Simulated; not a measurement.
# Nb6P6S6, PBE: a self-consistent calculation at fixed positions

Program: an electronic-structure code (development build), plane waves with its own PAW datasets. The cell is a slab in vacuum. It was generated, and needn't be a real material.

## Input

Lengths are in Å, energies in eV and positions fractional. Keys for the starting density, mixing and convergence are left out.

```yaml
crystal:
  lattice:
    - [6.745611, 0.0, 0.0]
    - [2.213333, -5.460065, 0.0]
    - [0.0, 0.0, 16.58202]
  atoms:
    - { symbol: Nb, position: [0.219649, 0.604188, 0.099342] }
    - { symbol: Nb, position: [0.234338, 0.965628, 0.26142] }
    - { symbol: Nb, position: [0.182409, 0.3243, 0.425578] }
    - { symbol: Nb, position: [0.734291, 0.829558, 0.102472] }
    - { symbol: Nb, position: [0.748985, 0.199345, 0.262611] }
    - { symbol: Nb, position: [0.730774, 0.578665, 0.426858] }
    - { symbol: P, position: [0.010143, 0.082527, 0.152398] }
    - { symbol: P, position: [0.963701, 0.445144, 0.304916] }
    - { symbol: P, position: [0.960966, 0.796428, 0.457527] }
    - { symbol: P, position: [0.969919, 0.399088, 0.051367] }
    - { symbol: P, position: [0.96296, 0.750296, 0.222746] }
    - { symbol: P, position: [0.959705, 0.106207, 0.383896] }
    - { symbol: S, position: [0.424518, 0.841496, 0.022803] }
    - { symbol: S, position: [0.439648, 0.190576, 0.171829] }
    - { symbol: S, position: [0.414001, 0.549032, 0.355898] }
    - { symbol: S, position: [0.571984, 0.2436, 0.015763] }
    - { symbol: S, position: [0.588107, 0.604209, 0.184724] }
    - { symbol: S, position: [0.546439, 0.955504, 0.330962] }
kpoints:
  mp_grid: { grid: [3, 4, 1], shift: [0.5, 0.0, 0.0] }
magnetization:
  spin_polarized: false
scf:
  occupations: { method: fermi_dirac }
  lower_state_search: "off"
hamiltonian:
  pseudopotentials: { kind: paw }
  xc: pbe
basis:
  ecutwfc: 420
```

## Result

- Free energy: -37264.3422 eV per cell, -2070.2412 eV per atom (its zero depends on the PAW datasets)
- Energy extrapolated to zero smearing: -37264.1294 eV per cell
- Valence electrons: 144
- k-points at the start of the run: 7
- Spin: not polarised

Electrons near each atom are the smooth valence density's integral over a sphere (radii in Å: Nb 1.40, P 1.39, S 1.32). The spheres may overlap, only waves up to 11 Å⁻¹ are summed, and the values aren't ionic charges.

| Atom | Electrons |
|---|---|
| Nb 1 | 11.16 |
| Nb 2 | 11.48 |
| Nb 3 | 11.35 |
| Nb 4 | 11.46 |
| Nb 5 | 11.59 |
| Nb 6 | 11.38 |
| P 7 | 4.93 |
| P 8 | 5.01 |
| P 9 | 4.62 |
| P 10 | 4.36 |
| P 11 | 4.97 |
| P 12 | 5.11 |
| S 13 | 5.21 |
| S 14 | 5.39 |
| S 15 | 5.33 |
| S 16 | 5.06 |
| S 17 | 5.43 |
| S 18 | 5.43 |

Long-wave Fourier components of the smooth valence density, as its integral over the cell times exp(-iG·r), in electrons:

| h k l | d, Å | Re | Im |
|---|---|---|---|
| 0 0 1 | 16.582 | 4.49 | -92.4 |
| 0 0 2 | 8.291 | -3.75 | 0.11 |
| 1 0 0 | 6.252 | 1.81 | 5.00 |
| 1 0 1 | 5.850 | -7.97 | -3.07 |
| 1 0 -1 | 5.850 | -14.2 | 0.59 |
| 0 0 3 | 5.527 | 2.50 | -27.6 |
| 0 1 0 | 5.460 | -2.15 | 3.58 |
| 1 1 0 | 5.190 | -5.90 | -3.50 |
| 0 1 1 | 5.186 | 8.43 | 4.80 |
| 0 1 -1 | 5.186 | 7.84 | 14.3 |
| 1 0 2 | 4.992 | 0.14 | 2.69 |
| 1 0 -2 | 4.992 | 1.11 | -3.60 |
| 1 1 1 | 4.953 | 1.30 | 10.6 |
| 1 1 -1 | 4.953 | 9.00 | 14.8 |

This state isn't known to be the ground state.
